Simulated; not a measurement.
# LaRbO2, PBE: a self-consistent calculation at fixed positions

Program: an electronic-structure code (development build), plane waves with its own PAW datasets. The cell is strained, with displaced atoms. It was generated, and needn't be a real material.

## Input

Lengths are in Å, energies in eV and positions fractional. Keys for the starting density, mixing and convergence are left out.

```yaml
crystal:
  lattice:
    - [3.824967, -0.000765, 0.002727]
    - [-1.913146, 3.30051, 0.000399]
    - [0.005217, -2.196518, 6.685418]
  atoms:
    - { symbol: La, position: [0.497932, 0.003189, 0.495836] }
    - { symbol: Rb, position: [0.004189, 0.012452, 0.997035] }
    - { symbol: O, position: [0.228401, 0.439647, 0.656494] }
    - { symbol: O, position: [0.780693, 0.563299, 0.338758] }
kpoints:
  mp_grid: { grid: [6, 6, 3], shift: [0.0, 0.5, 0.5] }
magnetization:
  spin_polarized: false
scf:
  occupations: { method: fermi_dirac }
  lower_state_search: "off"
hamiltonian:
  pseudopotentials: { kind: paw }
  xc: pbe
basis:
  ecutwfc: 420
```

## Result

- Free energy: -10657.5713 eV per cell, -2664.3928 eV per atom (its zero depends on the PAW datasets)
- Energy extrapolated to zero smearing: -10657.5713 eV per cell
- Valence electrons: 32
- k-points at the start of the run: 54
- Spin: not polarised

Electrons near each atom are the smooth valence density's integral over a sphere (radii in Å: La 1.40, Rb 1.40, O 0.95). The spheres may overlap, only waves up to 11 Å⁻¹ are summed, and the values aren't ionic charges.

| Atom | Electrons |
|---|---|
| La 1 | 8.30 |
| Rb 2 | 7.47 |
| O 3 | 5.61 |
| O 4 | 5.62 |

Long-wave Fourier components of the smooth valence density, as the integral over the cell of the density times exp(-iG·r), in electrons:

| h k l | d, Å | Re | Im |
|---|---|---|---|
| 0 0 1 | 6.687 | -7.68 | -0.18 |
| 0 0 2 | 3.343 | 5.40 | 0.31 |
| 1 0 0 | 3.266 | 1.59 | -0.23 |
| 1 -1 0 | 3.265 | 2.16 | 0.05 |
| 0 1 -1 | 3.256 | 1.77 | -0.28 |
| 1 -1 1 | 3.144 | -0.13 | 0.61 |
| 1 0 -1 | 3.141 | 0.09 | 0.12 |
| 0 1 0 | 3.136 | -0.01 | -0.35 |
| 1 0 1 | 2.764 | 13.8 | 0.02 |
| 1 -1 -1 | 2.762 | 13.4 | -0.06 |
| 0 1 -2 | 2.755 | 13.5 | -0.93 |
| 1 -1 2 | 2.554 | 6.60 | 0.10 |
| 1 0 -2 | 2.550 | 6.86 | -0.47 |
| 0 1 1 | 2.550 | 6.78 | -0.18 |

This state isn't known to be the ground state.
